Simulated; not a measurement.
# Ba2Al2Ge2H2, r2SCAN: a self-consistent calculation at fixed positions

Program: an electronic-structure code (development build), plane waves with its own PAW datasets. The cell is strained, with displaced atoms. It was generated, and needn't be a real material.

## Input

Lengths are in Å, energies in eV and positions fractional. Keys for the starting density, mixing and convergence are left out.

```yaml
crystal:
  lattice:
    - [2.183111, 3.781264, -5.24175]
    - [-2.183115, 3.78126, -5.0e-06]
    - [2.183119, 3.781257, 5.241748]
  atoms:
    - { symbol: Ba, position: [0.009178, 0.003184, 0.000556] }
    - { symbol: Ba, position: [0.503405, 0.002207, 0.503327] }
    - { symbol: Al, position: [0.066888, 0.649422, 0.610032] }
    - { symbol: Al, position: [0.557942, 0.662455, 0.102663] }
    - { symbol: Ge, position: [0.443957, 0.323086, 0.898999] }
    - { symbol: Ge, position: [0.940219, 0.333167, 0.399618] }
    - { symbol: H, position: [0.40268, 0.672508, 0.273012] }
    - { symbol: H, position: [0.895061, 0.671724, 0.762364] }
kpoints:
  mp_grid: { grid: [3, 5, 3], shift: [0.5, 0.0, 0.5] }
magnetization:
  spin_polarized: false
scf:
  occupations: { method: gaussian, width: 0.0848 }
  lower_state_search: "off"
hamiltonian:
  pseudopotentials: { kind: paw }
  xc: r2scan
basis:
  ecutwfc: 500
```

## Result

- Free energy: -21652.4802 eV per cell, -2706.5600 eV per atom (its zero depends on the PAW datasets)
- Energy extrapolated to zero smearing: -21652.4802 eV per cell
- Valence electrons: 56
- k-points at the start of the run: 23
- Spin: not polarised

Electrons near each atom are the smooth valence density's integral over a sphere (radii in Å: Ba 1.40, Al 1.40, Ge 1.40, H 0.66). The spheres may overlap, only waves up to 11 Å⁻¹ are summed, and the values aren't ionic charges.

| Atom | Electrons |
|---|---|
| Ba 1 | 7.37 |
| Ba 2 | 7.37 |
| Al 3 | 2.18 |
| Al 4 | 2.17 |
| Ge 5 | 13.08 |
| Ge 6 | 13.04 |
| H 7 | 0.71 |
| H 8 | 0.71 |

Long-wave Fourier components of the smooth valence density, as its integral over the cell times exp(-iG·r), in electrons:

| h k l | d, Å | Re | Im |
|---|---|---|---|
| 0 0 1 | 6.133 | -0.05 | 0.24 |
| 1 0 0 | 6.133 | -0.17 | -0.05 |
| 1 0 -1 | 5.242 | -12.4 | 3.84 |
| 1 1 0 | 4.031 | -0.51 | -0.21 |
| 0 1 1 | 4.031 | 0.82 | 0.10 |
| 1 0 1 | 3.781 | -4.18 | -15.8 |
| 0 1 0 | 3.781 | -2.67 | -16.4 |
| 1 1 1 | 3.781 | -2.87 | 15.4 |
| 1 0 -2 | 3.172 | 0.16 | -0.01 |
| 2 0 -1 | 3.172 | 0.04 | -0.77 |
| 1 1 -1 | 3.067 | 22.0 | 14.8 |
| 0 0 2 | 3.067 | 11.7 | 17.9 |
| 2 1 0 | 3.067 | 10.3 | -19.1 |
| 2 0 0 | 3.067 | 23.0 | 13.3 |

This state isn't known to be the ground state.
